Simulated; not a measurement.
# S8Ta2Ge2, a composed functional: a self-consistent calculation at fixed positions

Program: an electronic-structure code (development build), plane waves with its own PAW datasets. The cell is a known structure type with other elements put in, at an estimated volume. It was generated, and needn't be a real material.

## Input

Lengths are in Å, energies in eV and positions fractional. Keys for the starting density, mixing and convergence are left out.

```yaml
crystal:
  lattice:
    - [5.72934, 0.0, 0.0]
    - [0.0, 6.850098, 0.0]
    - [-0.152134, 0.0, 6.115191]
  atoms:
    - { symbol: S, position: [0.23977, 0.11908, 0.59863] }
    - { symbol: S, position: [0.76023, 0.11908, 0.90137] }
    - { symbol: S, position: [0.76023, 0.88092, 0.40137] }
    - { symbol: S, position: [0.23977, 0.88092, 0.09863] }
    - { symbol: S, position: [0.28482, 0.39701, 0.06319] }
    - { symbol: S, position: [0.71518, 0.39701, 0.43681] }
    - { symbol: S, position: [0.71518, 0.60299, 0.93681] }
    - { symbol: S, position: [0.28482, 0.60299, 0.56319] }
    - { symbol: Ta, position: [0.5, 0.67397, 0.25] }
    - { symbol: Ta, position: [0.5, 0.32603, 0.75] }
    - { symbol: Ge, position: [0.0, 0.17845, 0.25] }
    - { symbol: Ge, position: [0.0, 0.82155, 0.75] }
kpoints:
  mp_grid: { grid: [3, 3, 3], shift: [0.0, 0.0, 0.0] }
magnetization:
  spin_polarized: false
scf:
  occupations: { method: fermi_dirac }
  lower_state_search: "off"
hamiltonian:
  pseudopotentials: { kind: paw }
  xc: { exchange: pbe, correlation: pbe }
basis:
  ecutwfc: 420
```

## Result

- Free energy: -35676.2710 eV per cell, -2973.0226 eV per atom (its zero depends on the PAW datasets)
- Energy extrapolated to zero smearing: -35676.1868 eV per cell
- Valence electrons: 102
- k-points at the start of the run: 10
- Spin: not polarised

Electrons near each atom are the smooth valence density's integral over a sphere (radii in Å: S 1.32, Ta 1.40, Ge 1.40). The spheres may overlap, only waves up to 11 Å⁻¹ are summed, and the values aren't ionic charges.

| Atom | Electrons |
|---|---|
| S 1 | 5.45 |
| S 2 | 5.45 |
| S 3 | 5.45 |
| S 4 | 5.45 |
| S 5 | 5.47 |
| S 6 | 5.47 |
| S 7 | 5.47 |
| S 8 | 5.47 |
| Ta 9 | 11.60 |
| Ta 10 | 11.60 |
| Ge 11 | 12.68 |
| Ge 12 | 12.68 |

Long-wave Fourier components of the smooth valence density, as its integral over the cell times exp(-iG·r), in electrons:

| h k l | d, Å | Re | Im |
|---|---|---|---|
| 0 1 0 | 6.850 | -0.51 | 0.00 |
| 1 0 0 | 5.728 | 0.63 | 0.00 |
| 0 1 1 | 4.562 | -1.36 | 0.00 |
| 0 1 -1 | 4.562 | 1.36 | 0.00 |
| 1 1 0 | 4.394 | 21.7 | 0.00 |
| 1 -1 0 | 4.394 | 21.7 | 0.00 |
| 1 1 -1 | 3.601 | 31.7 | 0.00 |
| 1 -1 -1 | 3.601 | -31.7 | 0.00 |
| 1 1 1 | 3.537 | -31.1 | 0.00 |
| 1 -1 1 | 3.537 | 31.1 | 0.00 |
| 0 2 0 | 3.425 | -17.0 | 0.00 |
| 0 0 2 | 3.058 | -21.5 | 0.00 |
| 0 2 1 | 2.988 | -15.7 | 0.00 |
| 0 2 -1 | 2.988 | 15.7 | 0.00 |

This state isn't known to be the ground state.
